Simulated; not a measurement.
# Hg2Ag2V2O8, a composed functional: a self-consistent calculation at fixed positions

Program: an electronic-structure code (development build), plane waves with its own PAW datasets. The cell is a slab in vacuum. It was generated, and needn't be a real material.

## Input

Lengths are in Å, energies in eV and positions fractional. Keys for the starting density, mixing and convergence are left out.

```yaml
crystal:
  lattice:
    - [5.610051, 0.0, 0.0]
    - [-2.618479, -4.763172, 0.0]
    - [0.0, 0.0, 22.72271477]
  atoms:
    - { symbol: Hg, position: [0.069792, 0.020874, 0.60929249] }
    - { symbol: Hg, position: [0.032362, 0.006685, 0.4556139] }
    - { symbol: Ag, position: [0.327588, 0.645753, 0.53123911] }
    - { symbol: Ag, position: [0.728166, 0.368479, 0.37899695] }
    - { symbol: V, position: [0.380395, 0.690117, 0.37985113], spin: 2.0 }
    - { symbol: V, position: [0.668485, 0.31679, 0.53337535], spin: -2.0 }
    - { symbol: O, position: [0.301327, 0.353079, 0.38435476] }
    - { symbol: O, position: [0.782777, 0.090068, 0.52828707] }
    - { symbol: O, position: [0.741887, 0.922624, 0.37407502] }
    - { symbol: O, position: [0.312855, 0.193558, 0.5366833] }
    - { symbol: O, position: [0.812498, 0.514522, 0.59471147] }
    - { symbol: O, position: [0.330368, 0.767927, 0.62592498] }
    - { symbol: O, position: [0.264212, 0.77265, 0.44046662] }
    - { symbol: O, position: [0.781325, 0.524075, 0.47138261] }
kpoints:
  mp_grid: { grid: [4, 4, 1], shift: [0.5, 0.0, 0.0] }
magnetization:
  spin_polarized: true
scf:
  occupations: { method: gaussian, width: 0.0435 }
hamiltonian:
  pseudopotentials: { kind: paw }
  xc: { exchange: rpbe, correlation: none }
efield:
  axis: 3
  dipole_correction: true
  amplitude: 0.171
basis:
  ecutwfc: 420
```

## Result

- Free energy: -52714.4568 eV per cell, -3765.3183 eV per atom (its zero depends on the PAW datasets)
- Energy extrapolated to zero smearing: -52714.4553 eV per cell
- Valence electrons: 152
- k-points at the start of the run: 8
- Spin: collinear
- Total spin moment of the cell: about 0.0 μB

Electrons near each atom are the smooth valence density's integral over a sphere (radii in Å: Hg 1.40, Ag 1.40, V 1.40, O 0.95). The spheres may overlap, only waves up to 11 Å⁻¹ are summed, and the values aren't ionic charges. The spin moments are the program's own, from other spheres that don't overlap.

| Atom | Electrons | Spin moment, μB |
|---|---|---|
| Hg 1 | 18.40 | 0.01 |
| Hg 2 | 18.45 | 0.00 |
| Ag 3 | 17.92 | -0.07 |
| Ag 4 | 17.86 | 0.01 |
| V 5 | 14.00 | 0.44 |
| V 6 | 14.86 | 0.01 |
| O 7 | 5.70 | -0.04 |
| O 8 | 5.76 | -0.01 |
| O 9 | 5.59 | -0.04 |
| O 10 | 5.75 | 0.03 |
| O 11 | 5.62 | -0.03 |
| O 12 | 5.26 | -1.01 |
| O 13 | 5.74 | -0.05 |
| O 14 | 5.71 | 0.01 |

Long-wave Fourier components of the smooth valence density, as the integral over the cell of the density times exp(-iG·r), in electrons:

| h k l | d, Å | Re | Im |
|---|---|---|---|
| 0 0 1 | 22.723 | -129 | -9.80 |
| 0 0 2 | 11.361 | 73.4 | 11.8 |
| 0 0 3 | 7.574 | -12.8 | -3.84 |
| 0 0 4 | 5.681 | -25.0 | -9.53 |
| 1 0 0 | 4.916 | 5.40 | -5.65 |
| 1 0 1 | 4.805 | 5.21 | 15.0 |
| 1 0 -1 | 4.805 | -15.8 | -3.67 |
| 0 1 0 | 4.763 | 2.21 | 0.56 |
| 1 -1 0 | 4.751 | 1.94 | -4.74 |
| 0 1 1 | 4.662 | -4.43 | 10.7 |
| 0 1 -1 | 4.662 | -0.10 | -10.9 |
| 1 -1 1 | 4.650 | 2.50 | 9.64 |
| 1 -1 -1 | 4.650 | -6.42 | -0.96 |
| 0 0 5 | 4.545 | 29.1 | 20.4 |

This state isn't known to be the ground state.
